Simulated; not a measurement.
# B2N2, PBE: a self-consistent calculation at fixed positions

Program: an electronic-structure code (development build), plane waves with its own PAW datasets. The cell is strained, with displaced atoms. It was generated, and needn't be a real material.

## Input

Lengths are in Å, energies in eV and positions fractional. Keys for the starting density, mixing and convergence are left out.

```yaml
crystal:
  lattice:
    - [1.269213, 2.168787, -0.056589]
    - [-2.542806, 0.002523, 0.036227]
    - [-0.096371, -0.11819, 6.632069]
  atoms:
    - { symbol: B, position: [0.644182, 0.322117, 0.266498] }
    - { symbol: B, position: [0.343537, 0.685502, 0.758626] }
    - { symbol: "N", position: [0.625239, 0.343486, 0.764275] }
    - { symbol: "N", position: [0.31869, 0.61624, 0.251876] }
kpoints:
  mp_grid: { grid: [8, 8, 3], shift: [0.0, 0.0, 0.0] }
magnetization:
  spin_polarized: false
scf:
  occupations: { method: fermi_dirac }
  lower_state_search: "off"
hamiltonian:
  pseudopotentials: { kind: paw }
  xc: pbe
basis:
  ecutwfc: 420
```

## Result

- Free energy: -1084.1986 eV per cell, -271.0497 eV per atom (its zero depends on the PAW datasets)
- Energy extrapolated to zero smearing: -1084.1986 eV per cell
- Valence electrons: 16
- k-points at the start of the run: 98
- Spin: not polarised

Electrons near each atom are the smooth valence density's integral over a sphere (radii in Å: B 1.15, N 1.02). The spheres may overlap, only waves up to 11 Å⁻¹ are summed, and the values aren't ionic charges.

| Atom | Electrons |
|---|---|
| B 1 | 4.41 |
| B 2 | 4.42 |
| N 3 | 5.50 |
| N 4 | 5.49 |

Long-wave Fourier components of the smooth valence density, as its integral over the cell times exp(-iG·r), in electrons:

| h k l | d, Å | Re | Im |
|---|---|---|---|
| 0 0 1 | 6.627 | 0.26 | -0.01 |
| 0 0 2 | 3.313 | -10.3 | 1.20 |
| 0 0 3 | 2.209 | -0.46 | 0.06 |
| 0 1 0 | 2.196 | -3.87 | -0.42 |
| 1 -1 0 | 2.191 | -1.81 | -0.10 |
| 1 0 0 | 2.169 | -3.55 | -0.54 |
| 1 -1 -1 | 2.107 | -3.62 | -0.32 |
| 0 1 1 | 2.089 | 2.37 | 0.37 |
| 1 0 -1 | 2.083 | 2.71 | 0.74 |
| 0 1 -1 | 2.080 | -2.51 | -0.60 |
| 1 -1 1 | 2.054 | 3.43 | -0.01 |
| 1 0 1 | 2.040 | -2.85 | -0.51 |
| 1 -1 -2 | 1.864 | 1.00 | 0.17 |
| 1 0 -2 | 1.845 | 2.77 | 0.75 |

This state isn't known to be the ground state.
